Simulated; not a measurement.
# Pd8Si7La4, a composed functional: a self-consistent calculation at fixed positions

Program: an electronic-structure code (development build), plane waves with its own PAW datasets. The cell is a crystal's, with a point defect. It was generated, and needn't be a real material.

## Input

Lengths are in Å, energies in eV and positions fractional. Keys for the starting density, mixing and convergence are left out.

```yaml
crystal:
  lattice:
    - [2.16611, 6.304716, 4.960963]
    - [6.402385, -2.087096, 4.983662]
    - [2.132673, 2.11835, -4.968266]
  atoms:
    - { symbol: Pd, position: [0.379195, 0.453937, 0.295262] }
    - { symbol: Pd, position: [0.412777, 0.915321, 0.803886] }
    - { symbol: Pd, position: [0.878776, 0.186614, 0.586275] }
    - { symbol: Pd, position: [0.851538, 0.702373, 0.024142] }
    - { symbol: Pd, position: [0.107183, 0.316851, 0.944105] }
    - { symbol: Pd, position: [0.134225, 0.805746, 0.424838] }
    - { symbol: Pd, position: [0.59264, 0.112532, 0.179845] }
    - { symbol: Pd, position: [0.64606, 0.523628, 0.679888] }
    - { symbol: Si, position: [0.190311, 0.09685, 0.548181] }
    - { symbol: Si, position: [0.687796, 0.325976, 0.273067] }
    - { symbol: Si, position: [0.66667, 0.856748, 0.775766] }
    - { symbol: Si, position: [0.31635, 0.168521, 0.249375] }
    - { symbol: Si, position: [0.296631, 0.678731, 0.786991] }
    - { symbol: Si, position: [0.821517, 0.423916, 0.946279] }
    - { symbol: Si, position: [0.853859, 0.868739, 0.463825] }
    - { symbol: La, position: [0.971456, 0.044414, 0.027335] }
    - { symbol: La, position: [0.995311, 0.48231, 0.472123] }
    - { symbol: La, position: [0.503358, 0.245786, 0.727555] }
    - { symbol: La, position: [0.491956, 0.740523, 0.244298] }
kpoints:
  mp_grid: { grid: [3, 3, 3], shift: [0.5, 0.0, 0.5] }
magnetization:
  spin_polarized: false
scf:
  occupations: { method: methfessel_paxton, width: 0.0643 }
  lower_state_search: "off"
hamiltonian:
  pseudopotentials: { kind: paw }
  xc: { exchange: { rpbe: 0.68, b88: 0.32 }, correlation: pbe }
basis:
  ecutwfc: 420
```

## Result

- Free energy: -85410.4695 eV per cell, -4495.2879 eV per atom (its zero depends on the PAW datasets)
- Energy extrapolated to zero smearing: -85410.4694 eV per cell
- Valence electrons: 216
- k-points at the start of the run: 14
- Spin: not polarised

Electrons near each atom are the smooth valence density's integral over a sphere (radii in Å: Pd 1.40, Si 1.40, La 1.40). The spheres may overlap, only waves up to 11 Å⁻¹ are summed, and the values aren't ionic charges.

| Atom | Electrons |
|---|---|
| Pd 1 | 17.40 |
| Pd 2 | 17.73 |
| Pd 3 | 17.63 |
| Pd 4 | 17.53 |
| Pd 5 | 17.56 |
| Pd 6 | 17.46 |
| Pd 7 | 17.80 |
| Pd 8 | 17.68 |
| Si 9 | 3.59 |
| Si 10 | 4.14 |
| Si 11 | 4.28 |
| Si 12 | 3.68 |
| Si 13 | 3.20 |
| Si 14 | 4.33 |
| Si 15 | 3.56 |
| La 16 | 8.28 |
| La 17 | 8.26 |
| La 18 | 8.25 |
| La 19 | 8.26 |

Long-wave Fourier components of the smooth valence density, as the integral over the cell of the density times exp(-iG·r), in electrons:

| h k l | d, Å | Re | Im |
|---|---|---|---|
| 1 0 0 | 7.733 | -4.98 | 8.22 |
| 0 1 0 | 7.460 | -2.85 | -8.42 |
| 1 1 0 | 6.619 | 3.86 | -6.15 |
| 0 0 1 | 5.501 | 0.81 | 1.93 |
| 0 1 -1 | 5.212 | 3.44 | -3.20 |
| 1 1 -1 | 4.968 | -91.1 | 5.30 |
| 1 -1 0 | 4.635 | -5.05 | -1.28 |
| 1 0 -1 | 4.536 | 9.02 | 2.54 |
| 1 0 1 | 4.432 | -12.5 | 8.64 |
| 2 1 0 | 4.045 | 1.87 | -7.63 |
| 1 2 0 | 3.926 | 10.4 | 0.30 |
| 0 1 1 | 3.916 | 10.8 | 1.05 |
| 1 -1 1 | 3.876 | 10.9 | 2.27 |
| 2 0 0 | 3.866 | 21.4 | 4.07 |

This state isn't known to be the ground state.
